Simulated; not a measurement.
# Cd6Tm2, r2SCAN: a self-consistent calculation at fixed positions

Program: an electronic-structure code (development build), plane waves with its own PAW datasets. The cell is a slab in vacuum. It was generated, and needn't be a real material.

## Input

Lengths are in Å, energies in eV and positions fractional. Keys for the starting density, mixing and convergence are left out.

```yaml
crystal:
  lattice:
    - [4.819914, 0.0, 0.0]
    - [0.056617, -6.392166, 0.0]
    - [0.0, 0.0, 21.55707776]
  atoms:
    - { symbol: Cd, position: [0.838132, 0.057882, 0.45895698] }
    - { symbol: Cd, position: [0.271933, 0.577059, 0.55165416] }
    - { symbol: Cd, position: [0.829281, 0.82463, 0.57502877] }
    - { symbol: Cd, position: [0.321899, 0.852733, 0.41485726] }
    - { symbol: Cd, position: [0.282491, 0.164828, 0.53145882] }
    - { symbol: Cd, position: [0.749645, 0.538405, 0.46338639] }
    - { symbol: Tm, position: [0.747075, 0.31548, 0.60569795] }
    - { symbol: Tm, position: [0.248549, 0.320408, 0.39430205] }
kpoints:
  mp_grid: { grid: [4, 3, 1], shift: [0.0, 0.5, 0.0] }
magnetization:
  spin_polarized: false
scf:
  occupations: { method: fermi_dirac, width: 0.0871 }
  lower_state_search: standard
hamiltonian:
  pseudopotentials: { kind: paw }
  xc: r2scan
efield:
  axis: 3
  dipole_correction: true
  amplitude: 0.285
basis:
  ecutwfc: 500
```

## Result

- Free energy: -75451.2933 eV per cell, -9431.4117 eV per atom (its zero depends on the PAW datasets)
- Energy extrapolated to zero smearing: -75450.9925 eV per cell
- Valence electrons: 166
- k-points at the start of the run: 7
- Spin: not polarised

Electrons near each atom are the smooth valence density's integral over a sphere (radii in Å: Cd 1.40, Tm 1.40). The spheres may overlap, only waves up to 11 Å⁻¹ are summed, and the values aren't ionic charges.

| Atom | Electrons |
|---|---|
| Cd 1 | 18.83 |
| Cd 2 | 18.86 |
| Cd 3 | 18.77 |
| Cd 4 | 18.75 |
| Cd 5 | 18.89 |
| Cd 6 | 18.77 |
| Tm 7 | 20.83 |
| Tm 8 | 20.84 |

Long-wave Fourier components of the smooth valence density, as its integral over the cell times exp(-iG·r), in electrons:

| h k l | d, Å | Re | Im |
|---|---|---|---|
| 0 0 1 | 21.557 | -147 | -0.55 |
| 0 0 2 | 10.778 | 98.6 | 0.36 |
| 0 0 3 | 7.186 | -38.3 | 0.75 |
| 0 1 0 | 6.392 | -5.32 | -15.9 |
| 0 1 1 | 6.128 | 3.51 | 6.79 |
| 0 1 -1 | 6.128 | 3.72 | 17.0 |
| 0 1 2 | 5.498 | 0.96 | 6.54 |
| 0 1 -2 | 5.498 | -0.01 | -11.1 |
| 0 0 4 | 5.389 | -13.7 | -2.31 |
| 1 0 0 | 4.820 | 3.61 | -2.41 |
| 0 1 3 | 4.776 | -5.71 | -17.2 |
| 0 1 -3 | 4.776 | -3.35 | 3.28 |
| 1 0 1 | 4.704 | -25.3 | 5.02 |
| 1 0 -1 | 4.704 | 18.0 | -1.82 |

This state isn't known to be the ground state.
